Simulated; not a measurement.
# Li12I4Br4Sn2Cd2S8, r2SCAN: a self-consistent calculation at fixed positions

Program: an electronic-structure code (development build), plane waves with its own PAW datasets. The cell is a stack of two films. It was generated, and needn't be a real material.

## Input

Lengths are in Å, energies in eV and positions fractional. Keys for the starting density, mixing and convergence are left out.

```yaml
crystal:
  lattice:
    - [6.906972, 0.119329, -0.105449]
    - [0.11524, 6.747619, -0.019399]
    - [-0.269682, -0.051389, 17.48222]
  atoms:
    - { symbol: Li, position: [0.63029, 0.48218, 0.149881] }
    - { symbol: Li, position: [0.172739, 0.938847, 0.153683] }
    - { symbol: Li, position: [0.117811, 0.454351, 0.145894] }
    - { symbol: Li, position: [0.662151, 0.943608, 0.149657] }
    - { symbol: Li, position: [0.12251, 0.962877, 0.411353] }
    - { symbol: Li, position: [0.648599, 0.456539, 0.406734] }
    - { symbol: Li, position: [0.622301, 0.945823, 0.412875] }
    - { symbol: Li, position: [0.164851, 0.464142, 0.403407] }
    - { symbol: I, position: [0.923379, 0.162366, 0.067345] }
    - { symbol: I, position: [0.388009, 0.679937, 0.078463] }
    - { symbol: I, position: [0.408889, 0.673045, 0.318744] }
    - { symbol: I, position: [0.906575, 0.19816, 0.335183] }
    - { symbol: Br, position: [0.919974, 0.722267, 0.459763] }
    - { symbol: Br, position: [0.404805, 0.191535, 0.462343] }
    - { symbol: Br, position: [0.399976, 0.190311, 0.197671] }
    - { symbol: Br, position: [0.918472, 0.703826, 0.205668] }
    - { symbol: Sn, position: [0.736841, 0.483196, 0.817004] }
    - { symbol: Sn, position: [0.391305, 0.968612, 0.59378] }
    - { symbol: Cd, position: [0.391827, 0.949304, 0.821348] }
    - { symbol: Cd, position: [0.740262, 0.461067, 0.602147] }
    - { symbol: S, position: [0.776058, 0.843301, 0.830479] }
    - { symbol: S, position: [0.388333, 0.345597, 0.608444] }
    - { symbol: S, position: [0.410649, 0.334392, 0.813959] }
    - { symbol: S, position: [0.694922, 0.832926, 0.603076] }
    - { symbol: S, position: [0.92289, 0.344372, 0.72095] }
    - { symbol: S, position: [0.210895, 0.847873, 0.704354] }
    - { symbol: S, position: [0.892382, 0.344583, 0.912947] }
    - { symbol: S, position: [0.227792, 0.800594, 0.942783] }
    - { symbol: Li, position: [0.896361, 0.959731, 0.717479] }
    - { symbol: Li, position: [0.230328, 0.455223, 0.713684] }
    - { symbol: Li, position: [0.892006, 0.965878, 0.93442] }
    - { symbol: Li, position: [0.269594, 0.480615, 0.935692] }
kpoints:
  mp_grid: { grid: [3, 3, 1], shift: [0.5, 0.0, 0.0] }
magnetization:
  spin_polarized: false
scf:
  occupations: { method: fermi_dirac }
  lower_state_search: "off"
hamiltonian:
  pseudopotentials: { kind: paw }
  xc: r2scan
total_charge: 2
basis:
  ecutwfc: 500
```

## Result

- Free energy: -79642.9605 eV per cell, -2488.8425 eV per atom (its zero depends on the PAW datasets)
- Energy extrapolated to zero smearing: -79642.7839 eV per cell
- Valence electrons: 246
- k-points at the start of the run: 5
- Spin: not polarised

Electrons near each atom are the smooth valence density's integral over a sphere (radii in Å: Li 1.40, I 1.40, Br 1.40, Sn 1.40, Cd 1.40, S 1.32). The spheres may overlap, only waves up to 11 Å⁻¹ are summed, and the values aren't ionic charges.

| Atom | Electrons |
|---|---|
| Li 1 | 2.60 |
| Li 2 | 2.74 |
| Li 3 | 2.66 |
| Li 4 | 2.57 |
| Li 5 | 2.76 |
| Li 6 | 2.55 |
| Li 7 | 2.61 |
| Li 8 | 2.57 |
| I 9 | 15.15 |
| I 10 | 15.14 |
| I 11 | 15.13 |
| I 12 | 15.15 |
| Br 13 | 6.14 |
| Br 14 | 6.19 |
| Br 15 | 6.13 |
| Br 16 | 6.14 |
| Sn 17 | 12.51 |
| Sn 18 | 12.24 |
| Cd 19 | 18.61 |
| Cd 20 | 18.62 |
| S 21 | 5.34 |
| S 22 | 5.26 |
| S 23 | 5.30 |
| S 24 | 5.40 |
| S 25 | 5.40 |
| S 26 | 5.30 |
| S 27 | 5.43 |
| S 28 | 5.16 |
| Li 29 | 2.87 |
| Li 30 | 3.10 |
| Li 31 | 2.92 |
| Li 32 | 2.77 |

Long-wave Fourier components of the smooth valence density, as its integral over the cell times exp(-iG·r), in electrons:

| h k l | d, Å | Re | Im |
|---|---|---|---|
| 0 0 1 | 17.476 | -2.84 | 15.6 |
| 0 0 2 | 8.738 | -15.6 | -3.08 |
| 1 0 0 | 6.902 | -17.9 | 4.99 |
| 0 1 0 | 6.745 | -1.22 | 4.36 |
| 1 0 -1 | 6.487 | 18.8 | 2.80 |
| 1 0 1 | 6.353 | 1.21 | -27.4 |
| 0 1 -1 | 6.303 | 6.55 | 4.74 |
| 0 1 1 | 6.282 | 7.44 | 6.92 |
| 0 0 3 | 5.825 | -2.79 | -8.21 |
| 1 0 -2 | 5.498 | 3.11 | -2.27 |
| 0 1 -2 | 5.352 | 2.42 | -10.3 |
| 1 0 2 | 5.337 | 11.0 | 5.48 |
| 0 1 2 | 5.326 | 0.87 | 5.10 |
| 1 1 0 | 4.908 | 24.5 | -54.7 |

This state isn't known to be the ground state.
